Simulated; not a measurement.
# Ba2Mg2F8, PBE: a self-consistent calculation at fixed positions

Program: an electronic-structure code (development build), plane waves with its own PAW datasets. The cell is strained, with displaced atoms. It was generated, and needn't be a real material.

## Input

Lengths are in Å, energies in eV and positions fractional. Keys for the starting density, mixing and convergence are left out.

```yaml
crystal:
  lattice:
    - [4.229679, -0.035397, -0.020507]
    - [2.177073, -7.418058, 0.009096]
    - [0.028928, 0.015525, -5.904055]
  atoms:
    - { symbol: Ba, position: [0.851709, 0.301402, 0.459022] }
    - { symbol: Ba, position: [0.143167, 0.70296, 0.960067] }
    - { symbol: Mg, position: [0.416799, 0.174986, 0.00299] }
    - { symbol: Mg, position: [0.582345, 0.831743, 0.498422] }
    - { symbol: F, position: [0.303014, 0.393999, 0.205131] }
    - { symbol: F, position: [0.693518, 0.608085, 0.689526] }
    - { symbol: F, position: [0.334442, 0.330185, 0.733694] }
    - { symbol: F, position: [0.672238, 0.671714, 0.235672] }
    - { symbol: F, position: [0.473095, 0.051142, 0.306751] }
    - { symbol: F, position: [0.527431, 0.951738, 0.810993] }
    - { symbol: F, position: [0.926545, 0.155705, 0.009608] }
    - { symbol: F, position: [0.079304, 0.845748, 0.509639] }
kpoints:
  mp_grid: { grid: [5, 3, 3], shift: [0.5, 0.0, 0.5] }
magnetization:
  spin_polarized: false
scf:
  occupations: { method: fermi_dirac }
  lower_state_search: "off"
hamiltonian:
  pseudopotentials: { kind: paw }
  xc: pbe
basis:
  ecutwfc: 420
```

## Result

- Free energy: -22235.7985 eV per cell, -1852.9832 eV per atom (its zero depends on the PAW datasets)
- Energy extrapolated to zero smearing: -22235.7985 eV per cell
- Valence electrons: 96
- k-points at the start of the run: 23
- Spin: not polarised

Electrons near each atom are the smooth valence density's integral over a sphere (radii in Å: Ba 1.40, Mg 1.40, F 0.96). The spheres may overlap, only waves up to 11 Å⁻¹ are summed, and the values aren't ionic charges.

| Atom | Electrons |
|---|---|
| Ba 1 | 7.33 |
| Ba 2 | 7.32 |
| Mg 3 | 9.65 |
| Mg 4 | 9.67 |
| F 5 | 6.73 |
| F 6 | 6.73 |
| F 7 | 6.73 |
| F 8 | 6.73 |
| F 9 | 6.75 |
| F 10 | 6.74 |
| F 11 | 6.71 |
| F 12 | 6.71 |

Long-wave Fourier components of the smooth valence density, as its integral over the cell times exp(-iG·r), in electrons:

| h k l | d, Å | Re | Im |
|---|---|---|---|
| 0 1 0 | 7.399 | 7.18 | -0.16 |
| 0 0 1 | 5.904 | -0.54 | -0.58 |
| 0 1 -1 | 4.627 | 4.06 | -14.2 |
| 0 1 1 | 4.603 | -3.11 | -14.1 |
| 1 1 0 | 4.085 | -19.4 | 0.29 |
| 1 0 0 | 4.048 | -18.8 | -0.03 |
| 0 2 0 | 3.700 | -14.8 | 0.47 |
| 1 1 1 | 3.372 | 0.14 | 11.6 |
| 1 0 1 | 3.356 | 0.22 | -10.2 |
| 1 1 -1 | 3.346 | -0.12 | 10.3 |
| 1 0 -1 | 3.322 | 0.51 | -10.1 |
| 1 2 0 | 3.238 | 5.51 | -0.19 |
| 1 -1 0 | 3.184 | 5.60 | -0.29 |
| 0 2 -1 | 3.143 | 4.26 | -21.8 |

This state isn't known to be the ground state.
